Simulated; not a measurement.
# Nd4RhS10, PBE: a self-consistent calculation at fixed positions

Program: an electronic-structure code (development build), plane waves with its own PAW datasets. The cell is a crystal's, with a point defect. It was generated, and needn't be a real material.

## Input

Lengths are in Å, energies in eV and positions fractional. Keys for the starting density, mixing and convergence are left out.

```yaml
crystal:
  lattice:
    - [7.76034, -0.052627, -0.076128]
    - [-0.075961, 10.926067, -0.012234]
    - [-0.038467, -0.004283, 3.888322]
  atoms:
    - { symbol: Nd, position: [0.442447, 0.177216, 0.509201] }
    - { symbol: Nd, position: [0.552014, 0.8284, 0.525611] }
    - { symbol: Nd, position: [0.946152, 0.333444, 0.535701] }
    - { symbol: Nd, position: [0.041968, 0.66346, 0.487347] }
    - { symbol: Rh, position: [0.478386, 0.489315, 0.014269] }
    - { symbol: S, position: [0.8286, 0.071903, 0.488626] }
    - { symbol: S, position: [0.199042, 0.921096, 0.517552] }
    - { symbol: S, position: [0.316697, 0.423716, 0.514125] }
    - { symbol: S, position: [0.695348, 0.581239, 0.452198] }
    - { symbol: S, position: [0.157666, 0.185404, 0.061776] }
    - { symbol: S, position: [0.827254, 0.804205, 0.009086] }
    - { symbol: S, position: [0.65197, 0.304588, 0.015323] }
    - { symbol: S, position: [0.34782, 0.700462, 0.989897] }
    - { symbol: S, position: [0.51154, 0.996047, 0.020808] }
    - { symbol: S, position: [0.003488, 0.503521, 0.017628] }
kpoints:
  mp_grid: { grid: [3, 2, 5], shift: [0.5, 0.0, 0.0] }
magnetization:
  spin_polarized: false
scf:
  occupations: { method: fermi_dirac }
  lower_state_search: "off"
hamiltonian:
  pseudopotentials: { kind: paw }
  xc: pbe
basis:
  ecutwfc: 420
```

## Result

- Free energy: -44758.8013 eV per cell, -2983.9201 eV per atom (its zero depends on the PAW datasets)
- Energy extrapolated to zero smearing: -44757.7411 eV per cell
- Valence electrons: 133
- k-points at the start of the run: 16
- Spin: not polarised

Electrons near each atom are the smooth valence density's integral over a sphere (radii in Å: Nd 1.40, Rh 1.40, S 1.32). The spheres may overlap, only waves up to 11 Å⁻¹ are summed, and the values aren't ionic charges.

| Atom | Electrons |
|---|---|
| Nd 1 | 11.47 |
| Nd 2 | 11.53 |
| Nd 3 | 11.47 |
| Nd 4 | 11.53 |
| Rh 5 | 16.10 |
| S 6 | 4.95 |
| S 7 | 4.99 |
| S 8 | 5.30 |
| S 9 | 5.17 |
| S 10 | 5.17 |
| S 11 | 5.18 |
| S 12 | 5.32 |
| S 13 | 5.27 |
| S 14 | 5.30 |
| S 15 | 5.49 |

Long-wave Fourier components of the smooth valence density, as its integral over the cell times exp(-iG·r), in electrons:

| h k l | d, Å | Re | Im |
|---|---|---|---|
| 0 1 0 | 10.925 | -17.0 | -0.58 |
| 1 0 0 | 7.759 | -15.6 | -1.34 |
| 1 -1 0 | 6.367 | -3.64 | 0.90 |
| 1 1 0 | 6.285 | -6.99 | 2.14 |
| 0 2 0 | 5.463 | -2.52 | 2.07 |
| 1 -2 0 | 4.496 | -4.36 | 2.22 |
| 1 2 0 | 4.438 | -16.6 | -6.22 |
| 0 0 1 | 3.888 | -13.6 | -1.31 |
| 2 0 0 | 3.879 | 30.3 | 5.13 |
| 2 -1 0 | 3.672 | -23.0 | -2.63 |
| 0 1 -1 | 3.666 | -11.5 | -1.79 |
| 0 1 1 | 3.660 | -11.3 | 1.15 |
| 0 3 0 | 3.642 | -11.9 | -1.35 |
| 2 1 0 | 3.640 | -3.31 | -4.95 |

This state isn't known to be the ground state.
